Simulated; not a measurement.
# S4HgIn2, PBE: a self-consistent calculation at fixed positions

Program: an electronic-structure code (development build), plane waves with its own PAW datasets. The cell is a known structure type with other elements put in, then strained and with its atoms displaced. It was generated, and needn't be a real material.

## Input

Lengths are in Å, energies in eV and positions fractional. Keys for the starting density, mixing and convergence are left out.

```yaml
crystal:
  lattice:
    - [0.013224, 5.470434, 0.008522]
    - [5.473595, 0.013224, 0.000344]
    - [2.743058, 2.733106, -5.611238]
  atoms:
    - { symbol: S, position: [0.348083, 0.39268, 0.759269] }
    - { symbol: S, position: [0.578884, 0.132288, 0.266458] }
    - { symbol: S, position: [0.916032, 0.851447, 0.730015] }
    - { symbol: S, position: [0.102277, 0.658492, 0.258244] }
    - { symbol: Hg, position: [0.986636, 0.019503, 0.013975] }
    - { symbol: In, position: [0.70637, 0.244137, 0.50528] }
    - { symbol: In, position: [0.500598, 0.513032, 0.00134] }
kpoints:
  mp_grid: { grid: [4, 4, 3], shift: [0.5, 0.5, 0.0] }
magnetization:
  spin_polarized: false
scf:
  occupations: { method: fermi_dirac }
  lower_state_search: "off"
hamiltonian:
  pseudopotentials: { kind: paw }
  xc: pbe
basis:
  ecutwfc: 420
```

## Result

- Free energy: -28619.2820 eV per cell, -4088.4689 eV per atom (its zero depends on the PAW datasets)
- Energy extrapolated to zero smearing: -28619.2820 eV per cell
- Valence electrons: 70
- k-points at the start of the run: 24
- Spin: not polarised

Electrons near each atom are the smooth valence density's integral over a sphere (radii in Å: S 1.32, Hg 1.40, In 1.40). The spheres may overlap, only waves up to 11 Å⁻¹ are summed, and the values aren't ionic charges.

| Atom | Electrons |
|---|---|
| S 1 | 5.48 |
| S 2 | 5.55 |
| S 3 | 5.28 |
| S 4 | 5.42 |
| Hg 5 | 18.85 |
| In 6 | 11.58 |
| In 7 | 11.66 |

Long-wave Fourier components of the smooth valence density, as the integral over the cell of the density times exp(-iG·r), in electrons:

| h k l | d, Å | Re | Im |
|---|---|---|---|
| 0 0 1 | 5.616 | 16.0 | -1.26 |
| 1 0 0 | 4.924 | 4.42 | 9.24 |
| 0 1 0 | 4.921 | 6.28 | -10.0 |
| 0 1 1 | 4.920 | 4.88 | 5.76 |
| 1 0 1 | 4.912 | 9.08 | -8.76 |
| 1 1 1 | 3.879 | 14.8 | -5.18 |
| 1 -1 0 | 3.860 | 14.6 | -1.32 |
| 1 1 0 | 3.195 | 28.2 | 12.9 |
| 1 1 2 | 3.188 | 28.2 | -13.3 |
| 1 -1 -1 | 3.184 | 30.0 | -4.12 |
| 1 -1 1 | 3.178 | 27.2 | 15.0 |
| 1 0 -1 | 3.094 | 6.47 | -6.42 |
| 0 1 -1 | 3.090 | 4.32 | 8.31 |
| 0 1 2 | 3.090 | 5.48 | -11.7 |

This state isn't known to be the ground state.
